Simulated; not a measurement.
# KCl, a composed functional: a self-consistent calculation at fixed positions

Program: an electronic-structure code (development build), plane waves with its own PAW datasets. The cell matches entry 9003124 of the Crystallography Open Database, at 1.037 times its volume per atom.

## Input

Lengths are in Å, energies in eV and positions fractional. Keys for the starting density, mixing and convergence are left out.

```yaml
crystal:
  lattice:
    - [0.0, 3.22003175, 3.22003175]
    - [3.22003175, 0.0, 3.22003175]
    - [3.22003175, 3.22003175, 0.0]
  atoms:
    - { symbol: K, position: [0.0, 0.0, 0.0] }
    - { symbol: Cl, position: [0.5, 0.5, 0.5] }
kpoints:
  mp_grid: { grid: [5, 5, 5], shift: [0.0, 0.0, 0.0] }
magnetization:
  spin_polarized: false
scf:
  occupations: { method: fermi_dirac }
  lower_state_search: "off"
hamiltonian:
  pseudopotentials: { kind: paw }
  xc:
    exchange: { pbe: { weight: 1.0, kappa: 0.787, mu: 0.1092 } }
    correlation: pbesol
basis:
  ecutwfc: 420
```

## Result

- Free energy: -2573.1945 eV per cell, -1286.5973 eV per atom (its zero depends on the PAW datasets)
- Energy extrapolated to zero smearing: -2573.1945 eV per cell
- Valence electrons: 16
- k-points at the start of the run: 10
- Spin: not polarised

Electrons near each atom are the smooth valence density's integral over a sphere (radii in Å: K 1.40, Cl 1.28). The spheres may overlap, only waves up to 11 Å⁻¹ are summed, and the values aren't ionic charges.

| Atom | Electrons |
|---|---|
| K 1 | 7.81 |
| Cl 2 | 6.19 |

Long-wave Fourier components of the smooth valence density, as its integral over the cell times exp(-iG·r), in electrons:

| h k l | d, Å | Re | Im |
|---|---|---|---|
| 0 1 0 | 3.718 | 1.36 | 0.00 |
| 1 0 0 | 3.718 | 1.36 | 0.00 |
| 0 0 1 | 3.718 | 1.36 | 0.00 |
| 1 1 1 | 3.718 | 1.36 | 0.00 |
| 0 1 1 | 3.220 | 9.29 | 0.00 |
| 1 0 1 | 3.220 | 9.29 | 0.00 |
| 1 1 0 | 3.220 | 9.29 | 0.00 |
| 1 -1 0 | 2.277 | 5.68 | 0.00 |
| 0 1 -1 | 2.277 | 5.68 | 0.00 |
| 1 0 -1 | 2.277 | 5.68 | 0.00 |
| 1 2 1 | 2.277 | 5.68 | 0.00 |
| 2 1 1 | 2.277 | 5.68 | 0.00 |
| 1 1 2 | 2.277 | 5.68 | 0.00 |
| 1 -1 1 | 1.942 | 1.58 | 0.00 |

This state isn't known to be the ground state.
